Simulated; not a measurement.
# Li2In4As4, PBE: a self-consistent calculation at fixed positions

Program: an electronic-structure code (development build), plane waves with its own PAW datasets. The cell is a known structure type with other elements put in, then strained and with its atoms displaced. It was generated, and needn't be a real material.

## Input

Lengths are in Å, energies in eV and positions fractional. Keys for the starting density, mixing and convergence are left out.

```yaml
crystal:
  lattice:
    - [3.956543, 0.006588, 0.006352]
    - [-1.972566, 3.426685, -0.006803]
    - [0.027011, -0.017811, 16.870506]
  atoms:
    - { symbol: Li, position: [0.981609, 0.957019, 0.499832] }
    - { symbol: Li, position: [0.058011, 0.037761, 0.006457] }
    - { symbol: In, position: [0.688341, 0.357224, 0.322475] }
    - { symbol: In, position: [0.286569, 0.674342, 0.8287] }
    - { symbol: In, position: [0.621784, 0.251696, 0.176925] }
    - { symbol: In, position: [0.367569, 0.699786, 0.674087] }
    - { symbol: As, position: [0.309313, 0.689616, 0.399481] }
    - { symbol: As, position: [0.737551, 0.348812, 0.890272] }
    - { symbol: As, position: [0.348857, 0.70807, 0.119538] }
    - { symbol: As, position: [0.729668, 0.382642, 0.609835] }
kpoints:
  mp_grid: { grid: [5, 5, 1], shift: [0.5, 0.0, 0.0] }
magnetization:
  spin_polarized: false
scf:
  occupations: { method: methfessel_paxton, width: 0.0759 }
  lower_state_search: "off"
hamiltonian:
  pseudopotentials: { kind: paw }
  xc: pbe
basis:
  ecutwfc: 420
```

## Result

- Free energy: -42223.1324 eV per cell, -4222.3132 eV per atom (its zero depends on the PAW datasets)
- Energy extrapolated to zero smearing: -42223.1327 eV per cell
- Valence electrons: 118
- k-points at the start of the run: 13
- Spin: not polarised

Electrons near each atom are the smooth valence density's integral over a sphere (radii in Å: Li 1.40, In 1.40, As 1.40). The spheres may overlap, only waves up to 11 Å⁻¹ are summed, and the values aren't ionic charges.

| Atom | Electrons |
|---|---|
| Li 1 | 2.51 |
| Li 2 | 2.39 |
| In 3 | 11.68 |
| In 4 | 11.88 |
| In 5 | 12.01 |
| In 6 | 11.73 |
| As 7 | 14.12 |
| As 8 | 14.39 |
| As 9 | 14.50 |
| As 10 | 14.22 |

Long-wave Fourier components of the smooth valence density, as its integral over the cell times exp(-iG·r), in electrons:

| h k l | d, Å | Re | Im |
|---|---|---|---|
| 0 0 1 | 16.870 | -0.90 | -0.46 |
| 0 0 2 | 8.435 | -12.0 | -0.65 |
| 0 0 3 | 5.623 | -4.20 | 1.92 |
| 0 0 4 | 4.218 | -51.7 | 5.23 |
| 1 0 0 | 3.432 | -25.8 | 1.46 |
| 0 1 0 | 3.430 | -29.6 | 5.10 |
| 1 -1 0 | 3.422 | -46.3 | -1.34 |
| 0 0 5 | 3.374 | 1.22 | -2.19 |
| 1 0 1 | 3.365 | -1.95 | 5.69 |
| 0 1 -1 | 3.363 | 7.46 | 2.24 |
| 1 0 -1 | 3.362 | 0.42 | -7.69 |
| 0 1 1 | 3.360 | 0.74 | -9.36 |
| 1 -1 1 | 3.357 | -4.96 | 1.05 |
| 1 -1 -1 | 3.352 | 0.73 | 1.89 |

This state isn't known to be the ground state.
